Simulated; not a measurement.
# Pb2I2F2, PBE: a self-consistent calculation at fixed positions

Program: an electronic-structure code (development build), plane waves with its own PAW datasets. The cell is strained, with displaced atoms. It was generated, and needn't be a real material.

## Input

Lengths are in Å, energies in eV and positions fractional. Keys for the starting density, mixing and convergence are left out.

```yaml
crystal:
  lattice:
    - [4.177407, 0.047444, -0.039435]
    - [0.047444, 4.23933, 0.041472]
    - [-0.081896, 0.086128, 8.84838]
  atoms:
    - { symbol: Pb, position: [0.276228, 0.294436, 0.156535] }
    - { symbol: Pb, position: [0.750015, 0.764348, 0.840659] }
    - { symbol: I, position: [0.201216, 0.241316, 0.667707] }
    - { symbol: I, position: [0.73454, 0.764501, 0.339672] }
    - { symbol: F, position: [0.718949, 0.255923, 0.004033] }
    - { symbol: F, position: [0.230903, 0.70406, 0.999246] }
kpoints:
  mp_grid: { grid: [4, 4, 2], shift: [0.5, 0.0, 0.0] }
magnetization:
  spin_polarized: false
scf:
  occupations: { method: fermi_dirac }
  lower_state_search: "off"
hamiltonian:
  pseudopotentials: { kind: paw }
  xc: pbe
basis:
  ecutwfc: 420
```

## Result

- Free energy: -40458.4592 eV per cell, -6743.0765 eV per atom (its zero depends on the PAW datasets)
- Energy extrapolated to zero smearing: -40458.4592 eV per cell
- Valence electrons: 76
- k-points at the start of the run: 16
- Spin: not polarised

Electrons near each atom are the smooth valence density's integral over a sphere (radii in Å: Pb 1.40, I 1.40, F 0.96). The spheres may overlap, only waves up to 11 Å⁻¹ are summed, and the values aren't ionic charges.

| Atom | Electrons |
|---|---|
| Pb 1 | 11.85 |
| Pb 2 | 11.77 |
| I 3 | 15.10 |
| I 4 | 15.10 |
| F 5 | 6.69 |
| F 6 | 6.70 |

Long-wave Fourier components of the smooth valence density, as its integral over the cell times exp(-iG·r), in electrons:

| h k l | d, Å | Re | Im |
|---|---|---|---|
| 0 0 1 | 8.846 | 11.2 | 0.33 |
| 0 0 2 | 4.423 | -7.91 | 0.20 |
| 0 1 0 | 4.238 | -1.92 | 0.02 |
| 1 0 0 | 4.176 | 0.57 | 0.59 |
| 0 1 1 | 3.852 | 1.83 | 1.72 |
| 1 0 -1 | 3.804 | -7.70 | -6.29 |
| 0 1 -1 | 3.793 | -9.39 | -3.07 |
| 1 0 1 | 3.749 | 2.81 | 4.50 |
| 0 1 2 | 3.091 | -34.3 | 3.18 |
| 1 0 -2 | 3.066 | 30.1 | 2.71 |
| 0 1 -2 | 3.030 | 29.7 | -2.51 |
| 1 1 0 | 3.009 | -23.3 | 3.21 |
| 1 0 2 | 3.008 | -31.7 | -2.11 |
| 0 0 3 | 2.949 | 16.1 | -2.09 |

This state isn't known to be the ground state.
